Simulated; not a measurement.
# ZnWS6Sr2, a composed functional: a self-consistent calculation at fixed positions

Program: an electronic-structure code (development build), plane waves with its own PAW datasets. The cell is a known structure type with other elements put in, at an estimated volume. It was generated, and needn't be a real material.

## Input

Lengths are in Å, energies in eV and positions fractional. Keys for the starting density, mixing and convergence are left out.

```yaml
crystal:
  lattice:
    - [0.0, 4.689008, 4.689008]
    - [4.689008, 0.0, 4.689008]
    - [4.689008, 4.689008, 0.0]
  atoms:
    - { symbol: Zn, position: [0.5, 0.5, 0.5] }
    - { symbol: W, position: [0.0, 0.0, 0.0] }
    - { symbol: S, position: [0.725, 0.275, 0.275] }
    - { symbol: S, position: [0.275, 0.725, 0.275] }
    - { symbol: S, position: [0.275, 0.725, 0.725] }
    - { symbol: S, position: [0.725, 0.275, 0.725] }
    - { symbol: S, position: [0.275, 0.275, 0.725] }
    - { symbol: S, position: [0.725, 0.725, 0.275] }
    - { symbol: Sr, position: [0.25, 0.25, 0.25] }
    - { symbol: Sr, position: [0.75, 0.75, 0.75] }
kpoints:
  mp_grid: { grid: [2, 2, 2], shift: [0, 0, 0] }
magnetization:
  spin_polarized: false
scf:
  occupations: { method: fermi_dirac }
hamiltonian:
  pseudopotentials: { kind: paw }
  xc:
    exchange: pbe
    correlation: pbe
    exx: { coeff: 0.221, omega: 0.246 }
basis:
  ecutwfc: 420
```

## Result

The hybrid ran on the mesh above. Its free energy and density were then corrected to a 4×4×4 mesh, by adding the change that a PBE run showed between the two meshes.

- Free energy: -26216.3031 eV per cell, -2621.6303 eV per atom (its zero depends on the PAW datasets)
- Valence electrons: 82
- k-points at the start of the run: 3
- Spin: not polarised

Electrons near each atom are the smooth valence density's integral over a sphere (radii in Å: Zn 1.40, W 1.40, S 1.32, Sr 1.40). The spheres may overlap, only waves up to 11 Å⁻¹ are summed, and the values aren't ionic charges.

| Atom | Electrons |
|---|---|
| Zn 1 | 13.03 |
| W 2 | 11.91 |
| S 3 | 5.48 |
| S 4 | 5.48 |
| S 5 | 5.48 |
| S 6 | 5.48 |
| S 7 | 5.48 |
| S 8 | 5.48 |
| Sr 9 | 7.92 |
| Sr 10 | 7.92 |

Long-wave Fourier components of the smooth valence density, as its integral over the cell times exp(-iG·r), in electrons:

| h k l | d, Å | Re | Im |
|---|---|---|---|
| 0 1 0 | 5.414 | -3.81 | 0.00 |
| 1 0 0 | 5.414 | -3.81 | 0.00 |
| 1 1 1 | 5.414 | -3.81 | 0.00 |
| 0 0 1 | 5.414 | -3.81 | 0.00 |
| 0 1 1 | 4.689 | 15.9 | 0.00 |
| 1 0 1 | 4.689 | 15.9 | 0.00 |
| 1 1 0 | 4.689 | 15.9 | 0.00 |
| 0 1 -1 | 3.316 | 21.3 | 0.00 |
| 1 0 -1 | 3.316 | 21.3 | 0.00 |
| 1 1 2 | 3.316 | 21.3 | 0.00 |
| 1 -1 0 | 3.316 | 21.3 | 0.00 |
| 1 2 1 | 3.316 | 21.3 | 0.00 |
| 2 1 1 | 3.316 | 21.3 | 0.00 |
| 0 1 2 | 2.828 | -0.85 | 0.00 |

This state isn't known to be the ground state.
